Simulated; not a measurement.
# SbNaF6, r2SCAN: a self-consistent calculation at fixed positions

Program: an electronic-structure code (development build), plane waves with its own PAW datasets. The cell matches entry 2101697 of the Crystallography Open Database, at 1.002 times its volume per atom.

## Input

Lengths are in Å, energies in eV and positions fractional. Keys for the starting density, mixing and convergence are left out.

```yaml
crystal:
  lattice:
    - [0.0, 4.10155397, 4.10155397]
    - [4.10155397, 0.0, 4.10155397]
    - [4.10155397, 4.10155397, 0.0]
  atoms:
    - { symbol: Sb, position: [0.0, 0.0, 0.0] }
    - { symbol: Na, position: [0.5, 0.5, 0.5] }
    - { symbol: F, position: [0.774, 0.226, 0.226] }
    - { symbol: F, position: [0.226, 0.774, 0.226] }
    - { symbol: F, position: [0.226, 0.774, 0.774] }
    - { symbol: F, position: [0.774, 0.226, 0.774] }
    - { symbol: F, position: [0.226, 0.226, 0.774] }
    - { symbol: F, position: [0.774, 0.774, 0.226] }
kpoints:
  mp_grid: { grid: [4, 4, 4], shift: [0.0, 0.0, 0.0] }
magnetization:
  spin_polarized: false
scf:
  occupations: { method: tetrahedron }
  lower_state_search: "off"
hamiltonian:
  pseudopotentials: { kind: paw }
  xc: r2scan
basis:
  ecutwfc: 500
```

## Result

- Free energy: -12850.5345 eV per cell, -1606.3168 eV per atom (its zero depends on the PAW datasets)
- Valence electrons: 66
- k-points at the start of the run: 8
- Spin: not polarised

Electrons near each atom are the smooth valence density's integral over a sphere (radii in Å: Sb 1.40, Na 1.40, F 0.96). The spheres may overlap, only waves up to 11 Å⁻¹ are summed, and the values aren't ionic charges.

| Atom | Electrons |
|---|---|
| Sb 1 | 14.76 |
| Na 2 | 8.40 |
| F 3 | 6.81 |
| F 4 | 6.81 |
| F 5 | 6.81 |
| F 6 | 6.81 |
| F 7 | 6.81 |
| F 8 | 6.81 |

Long-wave Fourier components of the smooth valence density, as its integral over the cell times exp(-iG·r), in electrons:

| h k l | d, Å | Re | Im |
|---|---|---|---|
| 0 0 1 | 4.736 | 9.38 | 0.00 |
| 0 1 0 | 4.736 | 9.38 | 0.00 |
| 1 0 0 | 4.736 | 9.38 | 0.00 |
| 1 1 1 | 4.736 | 9.38 | 0.00 |
| 0 1 1 | 4.102 | 30.8 | 0.00 |
| 1 0 1 | 4.102 | 30.8 | 0.00 |
| 1 1 0 | 4.102 | 30.8 | 0.00 |
| 0 1 -1 | 2.900 | 5.14 | 0.00 |
| 1 0 -1 | 2.900 | 5.14 | 0.00 |
| 1 1 2 | 2.900 | 5.14 | 0.00 |
| 1 2 1 | 2.900 | 5.14 | 0.00 |
| 1 -1 0 | 2.900 | 5.14 | 0.00 |
| 2 1 1 | 2.900 | 5.14 | 0.00 |
| 0 1 2 | 2.473 | -0.03 | 0.00 |

This state isn't known to be the ground state.
